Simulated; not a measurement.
# Pt7Sb4La3, PBE: a self-consistent calculation at fixed positions

Program: an electronic-structure code (development build), plane waves with its own PAW datasets. The cell is a known structure type with other elements put in, then strained and with its atoms displaced. It was generated, and needn't be a real material.

## Input

Lengths are in Å, energies in eV and positions fractional. Keys for the starting density, mixing and convergence are left out.

```yaml
crystal:
  lattice:
    - [-0.014098, 4.376888, 0.056816]
    - [8.121619, -2.215502, -0.081867]
    - [-1.674819, 2.08715, -8.184493]
  atoms:
    - { symbol: Pt, position: [0.110166, 0.733727, 0.665308] }
    - { symbol: Pt, position: [0.035058, 0.327754, 0.336504] }
    - { symbol: Sb, position: [0.167994, 0.302706, 0.982018] }
    - { symbol: Sb, position: [0.845046, 0.690841, 0.044464] }
    - { symbol: Pt, position: [0.337822, 0.600087, 0.851484] }
    - { symbol: Pt, position: [0.580315, 0.392483, 0.151806] }
    - { symbol: La, position: [0.167911, 0.668611, 0.31807] }
    - { symbol: La, position: [0.829772, 0.327278, 0.691176] }
    - { symbol: Pt, position: [0.426348, 0.475907, 0.499384] }
    - { symbol: La, position: [0.481386, 0.003216, 0.021147] }
    - { symbol: Sb, position: [0.335273, 0.119617, 0.389682] }
    - { symbol: Sb, position: [0.636804, 0.872524, 0.607359] }
    - { symbol: Pt, position: [0.165752, 0.072002, 0.721543] }
    - { symbol: Pt, position: [0.873106, 0.914058, 0.257887] }
kpoints:
  mp_grid: { grid: [4, 3, 3], shift: [0.5, 0.5, 0.5] }
magnetization:
  spin_polarized: false
scf:
  occupations: { method: gaussian, width: 0.041 }
  lower_state_search: "off"
hamiltonian:
  pseudopotentials: { kind: paw }
  xc: pbe
basis:
  ecutwfc: 420
```

## Result

- Free energy: -132356.9370 eV per cell, -9454.0669 eV per atom (its zero depends on the PAW datasets)
- Energy extrapolated to zero smearing: -132356.9321 eV per cell
- Valence electrons: 219
- k-points at the start of the run: 18
- Spin: not polarised

Electrons near each atom are the smooth valence density's integral over a sphere (radii in Å: Pt 1.40, Sb 1.40, La 1.40). The spheres may overlap, only waves up to 11 Å⁻¹ are summed, and the values aren't ionic charges.

| Atom | Electrons |
|---|---|
| Pt 1 | 17.28 |
| Pt 2 | 17.32 |
| Sb 3 | 13.41 |
| Sb 4 | 13.56 |
| Pt 5 | 17.04 |
| Pt 6 | 17.23 |
| La 7 | 8.40 |
| La 8 | 8.31 |
| Pt 9 | 17.16 |
| La 10 | 8.27 |
| Sb 11 | 13.29 |
| Sb 12 | 13.44 |
| Pt 13 | 17.13 |
| Pt 14 | 17.36 |

Long-wave Fourier components of the smooth valence density, as its integral over the cell times exp(-iG·r), in electrons:

| h k l | d, Å | Re | Im |
|---|---|---|---|
| 0 0 1 | 8.222 | -10.5 | -3.88 |
| 0 1 0 | 7.963 | -12.7 | 0.02 |
| 0 1 -1 | 6.366 | 10.2 | -3.95 |
| 0 1 1 | 5.238 | -28.2 | 5.19 |
| 1 0 0 | 4.152 | 7.76 | -27.3 |
| 1 -1 1 | 4.124 | -5.19 | -19.4 |
| 0 0 2 | 4.111 | -12.4 | -7.45 |
| 1 -1 0 | 4.073 | 26.7 | 3.23 |
| 1 0 1 | 4.003 | 23.2 | 7.80 |
| 0 2 0 | 3.981 | -2.76 | 12.9 |
| 0 1 -2 | 3.979 | -38.6 | 3.71 |
| 0 2 -1 | 3.889 | -36.9 | -4.81 |
| 1 0 -1 | 3.467 | -21.1 | 11.2 |
| 0 1 2 | 3.396 | -1.13 | -11.4 |

This state isn't known to be the ground state.
